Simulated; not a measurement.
# Te8Ti9, a composed functional: a self-consistent calculation at fixed positions

Program: an electronic-structure code (development build), plane waves with its own PAW datasets. The cell is a crystal's, with a point defect. It was generated, and needn't be a real material.

## Input

Lengths are in Å, energies in eV and positions fractional. Keys for the starting density, mixing and convergence are left out.

```yaml
crystal:
  lattice:
    - [0.052236, 0.026982, 7.49323]
    - [5.051317, -5.042705, 1.89032]
    - [5.091106, 5.095985, 1.926672]
  atoms:
    - { symbol: Te, position: [0.468387, 0.812029, 0.319973] }
    - { symbol: Te, position: [0.953985, 0.788261, 0.348756] }
    - { symbol: Te, position: [0.12158, 0.668478, 0.779035] }
    - { symbol: Te, position: [0.638883, 0.662905, 0.803697] }
    - { symbol: Te, position: [0.01534, 0.205965, 0.663738] }
    - { symbol: Te, position: [0.51605, 0.252238, 0.675478] }
    - { symbol: Te, position: [0.324367, 0.344063, 0.25898] }
    - { symbol: Te, position: [0.847349, 0.334731, 0.189773] }
    - { symbol: Ti, position: [0.956029, 0.037907, 0.994519] }
    - { symbol: Ti, position: [0.487288, 0.992396, 0.012174] }
    - { symbol: Ti, position: [0.332697, 0.961853, 0.689922] }
    - { symbol: Ti, position: [0.819099, 0.974994, 0.688159] }
    - { symbol: Ti, position: [0.167857, 0.323518, 0.942145] }
    - { symbol: Ti, position: [0.645917, 0.342584, 0.938316] }
    - { symbol: Ti, position: [0.184569, 0.017571, 0.289585] }
    - { symbol: Ti, position: [0.664828, 0.082752, 0.314896] }
    - { symbol: Ti, position: [0.818556, 0.6632, 0.079498] }
kpoints:
  mp_grid: { grid: [3, 3, 3], shift: [0.0, 0.5, 0.5] }
magnetization:
  spin_polarized: false
scf:
  occupations: { method: gaussian, width: 0.1026 }
  lower_state_search: "off"
hamiltonian:
  pseudopotentials: { kind: paw }
  xc:
    exchange: { pbe: { weight: 1.0, kappa: 0.638, mu: 0.2622 } }
    correlation: pbe
basis:
  ecutwfc: 420
```

## Result

- Free energy: -78678.6236 eV per cell, -4628.1543 eV per atom (its zero depends on the PAW datasets)
- Energy extrapolated to zero smearing: -78678.5808 eV per cell
- Valence electrons: 236
- k-points at the start of the run: 14
- Spin: not polarised

Electrons near each atom are the smooth valence density's integral over a sphere (radii in Å: Te 1.40, Ti 1.40). The spheres may overlap, only waves up to 11 Å⁻¹ are summed, and the values aren't ionic charges.

| Atom | Electrons |
|---|---|
| Te 1 | 14.49 |
| Te 2 | 14.29 |
| Te 3 | 14.22 |
| Te 4 | 14.32 |
| Te 5 | 14.40 |
| Te 6 | 14.34 |
| Te 7 | 14.17 |
| Te 8 | 14.53 |
| Ti 9 | 11.07 |
| Ti 10 | 11.00 |
| Ti 11 | 10.83 |
| Ti 12 | 11.06 |
| Ti 13 | 10.96 |
| Ti 14 | 11.08 |
| Ti 15 | 11.17 |
| Ti 16 | 11.03 |
| Ti 17 | 11.07 |

Long-wave Fourier components of the smooth valence density, as its integral over the cell times exp(-iG·r), in electrons:

| h k l | d, Å | Re | Im |
|---|---|---|---|
| 0 0 1 | 7.189 | 19.9 | 2.35 |
| 0 1 0 | 7.133 | 29.1 | -14.2 |
| 1 0 0 | 6.995 | 3.48 | 12.2 |
| 1 0 1 | 5.818 | 4.35 | 13.3 |
| 1 1 0 | 5.767 | -8.49 | -1.27 |
| 0 1 -1 | 5.069 | -20.0 | -3.11 |
| 0 1 1 | 5.058 | -16.1 | -11.9 |
| 1 1 1 | 5.047 | -10.9 | -1.61 |
| 1 0 -1 | 4.470 | 1.59 | 12.2 |
| 1 -1 0 | 4.467 | 4.51 | -7.40 |
| 1 -1 1 | 4.112 | 0.08 | 2.10 |
| 1 1 -1 | 4.097 | -4.86 | -19.5 |
| 1 0 2 | 3.596 | 13.3 | 1.95 |
| 0 0 2 | 3.594 | -50.6 | 6.86 |

This state isn't known to be the ground state.
